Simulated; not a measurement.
# Re2Ti2, r2SCAN: a self-consistent calculation at fixed positions

Program: an electronic-structure code (development build), plane waves with its own PAW datasets. The cell is strained, with displaced atoms. It was generated, and needn't be a real material.

## Input

Lengths are in Å, energies in eV and positions fractional. Keys for the starting density, mixing and convergence are left out.

```yaml
crystal:
  lattice:
    - [6.22601, 0.0071, 0.08331]
    - [0.00355, 3.099106, -0.00612]
    - [0.041655, -0.00612, 3.093786]
  atoms:
    - { symbol: Re, position: [0.002617, 0.021806, 0.959794] }
    - { symbol: Re, position: [0.500224, 0.979998, 0.018007] }
    - { symbol: Ti, position: [0.253873, 0.443397, 0.491481] }
    - { symbol: Ti, position: [0.756307, 0.511281, 0.508072] }
kpoints:
  mp_grid: { grid: [3, 6, 6], shift: [0.0, 0.0, 0.0] }
magnetization:
  spin_polarized: false
scf:
  occupations: { method: fermi_dirac }
  lower_state_search: "off"
hamiltonian:
  pseudopotentials: { kind: paw }
  xc: r2scan
basis:
  ecutwfc: 500
```

## Result

- Free energy: -26771.9403 eV per cell, -6692.9851 eV per atom (its zero depends on the PAW datasets)
- Energy extrapolated to zero smearing: -26771.8962 eV per cell
- Valence electrons: 54
- k-points at the start of the run: 56
- Spin: not polarised

Electrons near each atom are the smooth valence density's integral over a sphere (radii in Å: Re 1.40, Ti 1.40). The spheres may overlap, only waves up to 11 Å⁻¹ are summed, and the values aren't ionic charges.

| Atom | Electrons |
|---|---|
| Re 1 | 13.86 |
| Re 2 | 13.83 |
| Ti 3 | 11.43 |
| Ti 4 | 11.35 |

Long-wave Fourier components of the smooth valence density, as its integral over the cell times exp(-iG·r), in electrons:

| h k l | d, Å | Re | Im |
|---|---|---|---|
| 1 0 0 | 6.224 | 0.16 | -0.20 |
| 2 0 0 | 3.112 | 2.15 | 0.66 |
| 0 1 0 | 3.099 | 2.44 | -2.21 |
| 0 0 1 | 3.093 | 1.78 | 1.16 |
| 1 0 1 | 2.800 | -0.99 | 2.72 |
| 1 1 0 | 2.777 | -3.04 | -2.44 |
| 1 -1 0 | 2.772 | 2.79 | 1.40 |
| 1 0 -1 | 2.741 | 0.39 | -2.84 |
| 2 0 1 | 2.224 | 21.6 | -0.12 |
| 2 1 0 | 2.199 | 21.0 | 0.57 |
| 0 1 -1 | 2.194 | 20.6 | 0.72 |
| 2 -1 0 | 2.193 | 20.9 | -2.27 |
| 0 1 1 | 2.185 | 20.7 | 2.15 |
| 2 0 -1 | 2.165 | 20.6 | -1.58 |

This state isn't known to be the ground state.
